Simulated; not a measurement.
# NiGa, r2SCAN: a self-consistent calculation at fixed positions

Program: an electronic-structure code (development build), plane waves with its own PAW datasets. The cell matches entry 1523896 of the Crystallography Open Database, at 0.999 times its volume per atom.

## Input

Lengths are in Å, energies in eV and positions fractional. Keys for the starting density, mixing and convergence are left out.

```yaml
crystal:
  lattice:
    - [2.89131616, 0.0, 0.0]
    - [0.0, 2.89131616, 0.0]
    - [0.0, 0.0, 2.89131616]
  atoms:
    - { symbol: Ni, position: [0.5, 0.5, 0.5] }
    - { symbol: Ga, position: [0.0, 0.0, 0.0] }
kpoints:
  mp_grid: { grid: [6, 6, 6], shift: [0.5, 0.5, 0.5] }
magnetization:
  spin_polarized: false
scf:
  occupations: { method: fermi_dirac }
  lower_state_search: "off"
hamiltonian:
  pseudopotentials: { kind: paw }
  xc: r2scan
basis:
  ecutwfc: 500
```

## Result

- Free energy: -9636.3047 eV per cell, -4818.1523 eV per atom (its zero depends on the PAW datasets)
- Energy extrapolated to zero smearing: -9636.2938 eV per cell
- Valence electrons: 31
- k-points at the start of the run: 10
- Spin: not polarised

Electrons near each atom are the smooth valence density's integral over a sphere (radii in Å: Ni 1.38, Ga 1.40). The spheres may overlap, only waves up to 11 Å⁻¹ are summed, and the values aren't ionic charges.

| Atom | Electrons |
|---|---|
| Ni 1 | 17.81 |
| Ga 2 | 12.24 |

Long-wave Fourier components of the smooth valence density, as its integral over the cell times exp(-iG·r), in electrons:

| h k l | d, Å | Re | Im |
|---|---|---|---|
| 0 0 1 | 2.891 | -4.53 | 0.00 |
| 0 1 0 | 2.891 | -4.53 | 0.00 |
| 1 0 0 | 2.891 | -4.53 | 0.00 |
| 0 1 1 | 2.045 | 17.7 | 0.00 |
| 0 1 -1 | 2.045 | 17.7 | 0.00 |
| 1 0 1 | 2.045 | 17.7 | 0.00 |
| 1 0 -1 | 2.045 | 17.7 | 0.00 |
| 1 1 0 | 2.045 | 17.7 | 0.00 |
| 1 -1 0 | 2.045 | 17.7 | 0.00 |
| 1 1 1 | 1.669 | -2.92 | 0.00 |
| 1 1 -1 | 1.669 | -2.92 | 0.00 |
| 1 -1 1 | 1.669 | -2.92 | 0.00 |
| 1 -1 -1 | 1.669 | -2.92 | 0.00 |
| 0 0 2 | 1.446 | 12.7 | 0.00 |

This state isn't known to be the ground state.
